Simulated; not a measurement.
# Sc2PdO3, a composed functional: a self-consistent calculation at fixed positions

Program: an electronic-structure code (development build), plane waves with its own PAW datasets. The cell is disordered. It was generated, and needn't be a real material.

## Input

Lengths are in Å, energies in eV and positions fractional. Keys for the starting density, mixing and convergence are left out.

```yaml
crystal:
  lattice:
    - [4.877503, -0.23985, 0.073305]
    - [-0.668559, 3.95714, 0.385777]
    - [0.818101, 0.316375, 4.316912]
  atoms:
    - { symbol: Sc, position: [0.098328, 0.141758, 0.147075] }
    - { symbol: Sc, position: [0.900737, 0.641461, 0.745439] }
    - { symbol: Pd, position: [0.523613, 0.04393, 0.67538] }
    - { symbol: O, position: [0.605305, 0.272046, 0.192791] }
    - { symbol: O, position: [0.374792, 0.652109, 0.24174] }
    - { symbol: O, position: [0.242161, 0.350724, 0.572007] }
kpoints:
  mp_grid: { grid: [4, 5, 4], shift: [0.5, 0.5, 0.0] }
magnetization:
  spin_polarized: false
scf:
  occupations: { method: fermi_dirac }
  lower_state_search: "off"
hamiltonian:
  pseudopotentials: { kind: paw }
  xc:
    exchange: { pbe: { weight: 1.0, kappa: 0.726, mu: 0.2226 } }
    correlation: pbe
basis:
  ecutwfc: 420
```

## Result

- Free energy: -12943.4457 eV per cell, -2157.2409 eV per atom (its zero depends on the PAW datasets)
- Energy extrapolated to zero smearing: -12943.3955 eV per cell
- Valence electrons: 58
- k-points at the start of the run: 40
- Spin: not polarised

Electrons near each atom are the smooth valence density's integral over a sphere (radii in Å: Sc 1.40, Pd 1.40, O 0.95). The spheres may overlap, only waves up to 11 Å⁻¹ are summed, and the values aren't ionic charges.

| Atom | Electrons |
|---|---|
| Sc 1 | 9.51 |
| Sc 2 | 9.55 |
| Pd 3 | 17.33 |
| O 4 | 5.50 |
| O 5 | 5.42 |
| O 6 | 5.58 |

Long-wave Fourier components of the smooth valence density, as its integral over the cell times exp(-iG·r), in electrons:

| h k l | d, Å | Re | Im |
|---|---|---|---|
| 1 0 0 | 4.642 | -8.85 | -3.46 |
| 0 0 1 | 4.246 | -4.36 | 6.65 |
| 0 1 0 | 3.873 | 6.67 | -8.69 |
| 1 0 1 | 3.574 | -0.37 | -1.64 |
| 1 -1 0 | 3.415 | -5.95 | -3.07 |
| 0 1 1 | 3.164 | -5.78 | 5.14 |
| 1 0 -1 | 2.823 | 12.5 | 4.09 |
| 1 -1 1 | 2.674 | 11.9 | -11.7 |
| 1 1 0 | 2.669 | -11.2 | 4.40 |
| 1 -1 -1 | 2.649 | -3.18 | 8.21 |
| 0 1 -1 | 2.632 | 3.73 | -4.20 |
| 1 1 1 | 2.582 | 0.09 | -28.0 |
| 2 0 0 | 2.321 | 8.98 | -3.08 |
| 2 0 1 | 2.271 | -5.06 | 3.15 |

This state isn't known to be the ground state.
